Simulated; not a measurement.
# Rh2Ge2, r2SCAN: a self-consistent calculation at fixed positions

Program: an electronic-structure code (development build), plane waves with its own PAW datasets. The cell is a crystal's, with a point defect. It was generated, and needn't be a real material.

## Input

Lengths are in Å, energies in eV and positions fractional. Keys for the starting density, mixing and convergence are left out.

```yaml
crystal:
  lattice:
    - [-0.005396, 4.259913, -0.003331]
    - [4.254355, -0.005396, 0.005645]
    - [2.117437, 2.131414, -5.312187]
  atoms:
    - { symbol: Rh, position: [0.740478, 0.229401, 0.494391] }
    - { symbol: Rh, position: [0.225798, 0.772473, 0.526757] }
    - { symbol: Ge, position: [0.278853, 0.295505, 0.264139] }
    - { symbol: Ge, position: [0.675101, 0.554656, 0.74696] }
kpoints:
  mp_grid: { grid: [5, 5, 4], shift: [0.0, 0.0, 0.5] }
magnetization:
  spin_polarized: false
scf:
  occupations: { method: gaussian, width: 0.0248 }
  lower_state_search: "off"
hamiltonian:
  pseudopotentials: { kind: paw }
  xc: r2scan
basis:
  ecutwfc: 500
```

## Result

- Free energy: -21435.3510 eV per cell, -5358.8378 eV per atom (its zero depends on the PAW datasets)
- Energy extrapolated to zero smearing: -21435.3506 eV per cell
- Valence electrons: 62
- k-points at the start of the run: 50
- Spin: not polarised

Electrons near each atom are the smooth valence density's integral over a sphere (radii in Å: Rh 1.40, Ge 1.40). The spheres may overlap, only waves up to 11 Å⁻¹ are summed, and the values aren't ionic charges.

| Atom | Electrons |
|---|---|
| Rh 1 | 16.38 |
| Rh 2 | 16.41 |
| Ge 3 | 13.34 |
| Ge 4 | 13.13 |

Long-wave Fourier components of the smooth valence density, as its integral over the cell times exp(-iG·r), in electrons:

| h k l | d, Å | Re | Im |
|---|---|---|---|
| 0 0 1 | 5.313 | -30.2 | 1.96 |
| 1 0 1 | 3.956 | -18.9 | -2.17 |
| 0 1 0 | 3.953 | -9.90 | -6.82 |
| 1 0 0 | 3.952 | -5.65 | -0.87 |
| 0 1 1 | 3.946 | -19.7 | -5.91 |
| 1 -1 0 | 3.014 | -4.36 | -8.05 |
| 1 1 1 | 3.006 | -6.44 | 8.98 |
| 0 1 -1 | 2.726 | 11.5 | 6.71 |
| 1 0 2 | 2.726 | 4.72 | 0.65 |
| 1 0 -1 | 2.721 | 14.3 | 2.63 |
| 0 1 2 | 2.719 | 19.2 | 4.51 |
| 0 0 2 | 2.657 | 0.85 | -1.24 |
| 1 -1 1 | 2.625 | 24.9 | -1.39 |
| 1 -1 -1 | 2.618 | 9.92 | 5.59 |

This state isn't known to be the ground state.
